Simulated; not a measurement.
# InLi2Au, a composed functional: a self-consistent calculation at fixed positions

Program: an electronic-structure code (development build), plane waves with its own PAW datasets. The cell is strained, with displaced atoms. It was generated, and needn't be a real material.

## Input

Lengths are in Å, energies in eV and positions fractional. Keys for the starting density, mixing and convergence are left out.

```yaml
crystal:
  lattice:
    - [-0.033589, 3.08231, 3.085512]
    - [3.227819, -0.243507, 3.295431]
    - [3.072356, 3.136766, -0.088045]
  atoms:
    - { symbol: In, position: [0.081597, 0.959175, 0.993927] }
    - { symbol: Li, position: [0.293286, 0.249566, 0.264322] }
    - { symbol: Au, position: [0.760976, 0.727227, 0.741183] }
    - { symbol: Li, position: [0.519157, 0.424165, 0.526423] }
kpoints:
  mp_grid: { grid: [5, 5, 5], shift: [0.5, 0.5, 0.5] }
magnetization:
  spin_polarized: false
scf:
  occupations: { method: fermi_dirac }
  lower_state_search: "off"
hamiltonian:
  pseudopotentials: { kind: paw }
  xc: { exchange: r2scan, correlation: pbe }
basis:
  ecutwfc: 500
```

## Result

- Free energy: -19184.8617 eV per cell, -4796.2154 eV per atom (its zero depends on the PAW datasets)
- Energy extrapolated to zero smearing: -19184.8404 eV per cell
- Valence electrons: 38
- k-points at the start of the run: 63
- Spin: not polarised

Electrons near each atom are the smooth valence density's integral over a sphere (radii in Å: In 1.40, Li 1.40, Au 1.40). The spheres may overlap, only waves up to 11 Å⁻¹ are summed, and the values aren't ionic charges.

| Atom | Electrons |
|---|---|
| In 1 | 11.65 |
| Li 2 | 2.77 |
| Au 3 | 17.99 |
| Li 4 | 2.81 |

Long-wave Fourier components of the smooth valence density, as its integral over the cell times exp(-iG·r), in electrons:

| h k l | d, Å | Re | Im |
|---|---|---|---|
| 0 1 0 | 3.939 | 5.01 | 13.3 |
| 0 0 1 | 3.693 | 5.86 | 12.3 |
| 1 0 0 | 3.616 | 5.93 | 7.51 |
| 1 1 1 | 3.564 | 8.92 | -13.7 |
| 1 1 0 | 3.223 | -4.69 | -1.78 |
| 1 0 1 | 3.217 | -5.23 | -3.37 |
| 0 1 1 | 3.161 | -4.52 | 0.63 |
| 0 1 -1 | 2.387 | 17.8 | 3.19 |
| 1 -1 0 | 2.321 | 15.5 | -7.14 |
| 1 2 1 | 2.296 | 16.7 | 2.95 |
| 1 0 -1 | 2.219 | 15.9 | -4.07 |
| 1 1 2 | 2.194 | 16.2 | -0.11 |
| 2 1 1 | 2.180 | 14.8 | -3.88 |
| 1 -1 1 | 2.027 | 3.08 | 3.49 |

This state isn't known to be the ground state.
